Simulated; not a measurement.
# RhMn3NY2As4Ag2, a composed functional: a self-consistent calculation at fixed positions

Program: an electronic-structure code (development build), plane waves with its own PAW datasets. The cell is a stack of two films. It was generated, and needn't be a real material.

## Input

Lengths are in Å, energies in eV and positions fractional. Keys for the starting density, mixing and convergence are left out.

```yaml
crystal:
  lattice:
    - [4.162438, 0.034942, -0.031972]
    - [0.034942, 4.062874, 0.119327]
    - [-0.118104, 0.440788, 14.892315]
  atoms:
    - { symbol: Rh, position: [0.044038, 0.099287, 0.209735] }
    - { symbol: Mn, position: [0.021017, 0.581858, 0.060046] }
    - { symbol: Mn, position: [0.48753, 0.084296, 0.073426] }
    - { symbol: Mn, position: [0.456878, 0.64856, 0.192651] }
    - { symbol: "N", position: [0.469443, 0.599291, 0.077873] }
    - { symbol: "Y", position: [0.002533, 0.336232, 0.84481] }
    - { symbol: "Y", position: [0.507824, 0.798147, 0.531237] }
    - { symbol: As, position: [0.515729, 0.319809, 0.679139] }
    - { symbol: As, position: [0.954829, 0.837448, 0.690321] }
    - { symbol: As, position: [0.519139, 0.81139, 0.923087] }
    - { symbol: As, position: [0.959039, 0.389901, 0.449438] }
    - { symbol: Ag, position: [0.451454, 0.291722, 0.337275] }
    - { symbol: Ag, position: [0.984571, 0.77786, 0.328201] }
kpoints:
  mp_grid: { grid: [4, 5, 2], shift: [0.0, 0.0, 0.0] }
magnetization:
  spin_polarized: false
scf:
  occupations: { method: fermi_dirac }
  lower_state_search: "off"
hamiltonian:
  pseudopotentials: { kind: paw }
  xc: { exchange: r2scan, correlation: pbesol }
basis:
  ecutwfc: 500
```

## Result

- Free energy: -60969.3496 eV per cell, -4689.9500 eV per atom (its zero depends on the PAW datasets)
- Energy extrapolated to zero smearing: -60969.1132 eV per cell
- Valence electrons: 187
- k-points at the start of the run: 22
- Spin: not polarised

Electrons near each atom are the smooth valence density's integral over a sphere (radii in Å: Rh 1.40, Mn 1.40, N 1.02, Y 1.40, As 1.40, Ag 1.40). The spheres may overlap, only waves up to 11 Å⁻¹ are summed, and the values aren't ionic charges.

| Atom | Electrons |
|---|---|
| Rh 1 | 16.45 |
| Mn 2 | 14.45 |
| Mn 3 | 14.62 |
| Mn 4 | 15.04 |
| N 5 | 5.13 |
| Y 6 | 8.70 |
| Y 7 | 8.75 |
| As 8 | 14.01 |
| As 9 | 13.99 |
| As 10 | 14.04 |
| As 11 | 14.32 |
| Ag 12 | 18.20 |
| Ag 13 | 18.62 |

Long-wave Fourier components of the smooth valence density, as its integral over the cell times exp(-iG·r), in electrons:

| h k l | d, Å | Re | Im |
|---|---|---|---|
| 0 0 1 | 14.871 | 4.98 | -36.6 |
| 0 0 2 | 7.436 | -15.4 | -6.54 |
| 0 0 3 | 4.957 | 22.9 | -11.9 |
| 1 0 0 | 4.162 | -3.06 | -4.08 |
| 0 1 0 | 4.057 | -6.20 | 7.91 |
| 1 0 -1 | 4.025 | 0.72 | -2.87 |
| 1 0 1 | 3.991 | -27.7 | -11.4 |
| 0 1 1 | 3.974 | 5.52 | 14.0 |
| 0 1 -1 | 3.857 | 6.95 | 10.4 |
| 0 0 4 | 3.718 | -12.1 | 5.82 |
| 1 0 -2 | 3.657 | -7.86 | -7.67 |
| 0 1 2 | 3.653 | -3.45 | 0.90 |
| 1 0 2 | 3.606 | -13.8 | 17.3 |
| 0 1 -2 | 3.476 | -14.8 | 11.9 |

This state isn't known to be the ground state.
